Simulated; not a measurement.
# H4S2, LDA: a self-consistent calculation at fixed positions

Program: an electronic-structure code (development build), plane waves with its own PAW datasets. The cell is a known structure type with other elements put in, at an estimated volume, with no exact symmetry. It was generated, and needn't be a real material.

## Input

Lengths are in Å, energies in eV and positions fractional. Keys for the starting density, mixing and convergence are left out.

```yaml
crystal:
  lattice:
    - [-2.94443572, 6.05100795, 3.02465921]
    - [2.74926991, -0.03569433, 2.90088206]
    - [2.78739696, 2.98389529, -0.07382138]
  atoms:
    - { symbol: H, position: [0.131847, 0.442779, 0.261903] }
    - { symbol: H, position: [0.643633, 0.895024, 0.276412] }
    - { symbol: H, position: [0.351249, 0.155673, 0.820977] }
    - { symbol: H, position: [0.869815, 0.666109, 0.76703] }
    - { symbol: S, position: [0.964144, 0.993322, 0.031224] }
    - { symbol: S, position: [0.504834, 0.505719, 0.98146] }
kpoints:
  mp_grid: { grid: [3, 5, 5], shift: [0.0, 0.5, 0.0] }
magnetization:
  spin_polarized: false
scf:
  occupations: { method: fermi_dirac, width: 0.095 }
  lower_state_search: "off"
hamiltonian:
  pseudopotentials: { kind: paw }
  xc: lda
basis:
  ecutwfc: 420
```

## Result

- Free energy: -1793.1308 eV per cell, -298.8551 eV per atom (its zero depends on the PAW datasets)
- Energy extrapolated to zero smearing: -1793.1212 eV per cell
- Valence electrons: 16
- k-points at the start of the run: 38
- Spin: not polarised

Electrons near each atom are the smooth valence density's integral over a sphere (radii in Å: H 0.66, S 1.32). The spheres may overlap, only waves up to 11 Å⁻¹ are summed, and the values aren't ionic charges.

| Atom | Electrons |
|---|---|
| H 1 | 0.35 |
| H 2 | 0.37 |
| H 3 | 0.36 |
| H 4 | 0.36 |
| S 5 | 4.80 |
| S 6 | 4.79 |

Long-wave Fourier components of the smooth valence density, as the integral over the cell of the density times exp(-iG·r), in electrons:

| h k l | d, Å | Re | Im |
|---|---|---|---|
| 1 0 0 | 6.911 | -0.02 | 1.27 |
| 1 0 1 | 3.605 | -0.04 | -0.36 |
| 0 1 0 | 3.529 | -0.06 | 0.44 |
| 2 0 0 | 3.455 | 5.50 | 1.19 |
| 0 0 1 | 3.417 | 6.14 | -0.28 |
| 0 1 1 | 3.369 | 0.12 | -0.82 |
| 1 -1 0 | 3.355 | 5.99 | 0.56 |
| 1 1 1 | 3.300 | 5.85 | 0.38 |
| 2 0 1 | 3.013 | 3.03 | 1.25 |
| 1 1 0 | 2.966 | 2.94 | 1.06 |
| 1 -1 -1 | 2.814 | 2.65 | -0.27 |
| 1 0 -1 | 2.709 | -0.22 | 0.93 |
| 2 1 1 | 2.698 | -0.08 | 0.56 |
| 2 -1 0 | 2.680 | -0.32 | 0.90 |

This state isn't known to be the ground state.
